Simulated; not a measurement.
# LuFe2O4, r2SCAN +U: a self-consistent calculation at fixed positions

Program: an electronic-structure code (development build), plane waves with its own PAW datasets. The cell matches entry 9007824 of the Crystallography Open Database, at 1.032 times its volume per atom.

## Input

Lengths are in Å, energies in eV and positions fractional. Keys for the starting density, mixing and convergence are left out.

```yaml
crystal:
  lattice:
    - [3.477198, 0.0, 0.0]
    - [-1.738599, 3.011345, 0.0]
    - [0.0, -2.00756, 8.516306]
  atoms:
    - { symbol: Lu, position: [0.0, 0.0, 0.0] }
    - { symbol: Fe, position: [0.21518, 0.43036, 0.64554], spin: 4.0 }
    - { symbol: Fe, position: [0.78482, 0.56964, 0.35446], spin: 4.0 }
    - { symbol: O, position: [0.1281, 0.2562, 0.3843] }
    - { symbol: O, position: [0.8719, 0.7438, 0.6157] }
    - { symbol: O, position: [0.2926, 0.5852, 0.8778] }
    - { symbol: O, position: [0.7074, 0.4148, 0.1222] }
kpoints:
  mp_grid: { grid: [6, 6, 2], shift: [0.0, 0.0, 0.0] }
magnetization:
  spin_polarized: true
scf:
  occupations: { method: fermi_dirac }
hamiltonian:
  pseudopotentials: { kind: paw }
  xc: r2scan
  hubbard:
    projectors: all-electron-ortho-atomic
    sites:
      - { species: Fe, l: d, u_eff: 6.59 }
      - { species: O, l: p, u_eff: 0.0 }
    v: [{ species: [Fe, O], l: [d, p], v: 0.26, r_cut: 2.374 }]
basis:
  ecutwfc: 500
```

## Result

- Free energy: -25991.8172 eV per cell, -3713.1167 eV per atom (its zero depends on the PAW datasets)
- Energy extrapolated to zero smearing: -25991.8059 eV per cell
- Valence electrons: 81
- k-points at the start of the run: 40 (the crystal's symmetry wasn't imposed)
- Spin: collinear
- Total spin moment of the cell: about 9.0 μB

Electrons near each atom are the smooth valence density's integral over a sphere (radii in Å: Lu 1.40, Fe 1.40, O 0.95). The spheres may overlap, only waves up to 11 Å⁻¹ are summed, and the values aren't ionic charges. The spin moments are the program's own, from other spheres that don't overlap.

| Atom | Electrons | Spin moment, μB |
|---|---|---|
| Lu 1 | 23.02 | 0.01 |
| Fe 2 | 15.48 | 3.73 |
| Fe 3 | 15.48 | 3.73 |
| O 4 | 5.75 | 0.27 |
| O 5 | 5.75 | 0.27 |
| O 6 | 5.79 | 0.06 |
| O 7 | 5.79 | 0.06 |

Long-wave Fourier components of the smooth valence density, as its integral over the cell times exp(-iG·r), in electrons:

| h k l | d, Å | Re | Im |
|---|---|---|---|
| 0 0 1 | 8.516 | 4.79 | 0.00 |
| 0 0 2 | 4.258 | 15.1 | 0.00 |
| 0 1 -1 | 2.991 | 25.9 | 0.01 |
| 1 0 0 | 2.991 | 25.9 | 0.00 |
| 1 -1 0 | 2.991 | 25.9 | -0.01 |
| 0 1 0 | 2.931 | -11.2 | -0.03 |
| 1 0 -1 | 2.931 | -11.2 | 0.00 |
| 1 -1 1 | 2.931 | -11.2 | 0.03 |
| 0 0 3 | 2.839 | 35.9 | 0.00 |
| 0 1 -2 | 2.724 | 25.4 | 0.02 |
| 1 0 1 | 2.724 | 25.4 | 0.00 |
| 1 -1 -1 | 2.724 | 25.4 | -0.02 |
| 0 1 1 | 2.594 | 20.8 | 0.02 |
| 1 0 -2 | 2.594 | 20.8 | 0.00 |

This state isn't known to be the ground state.
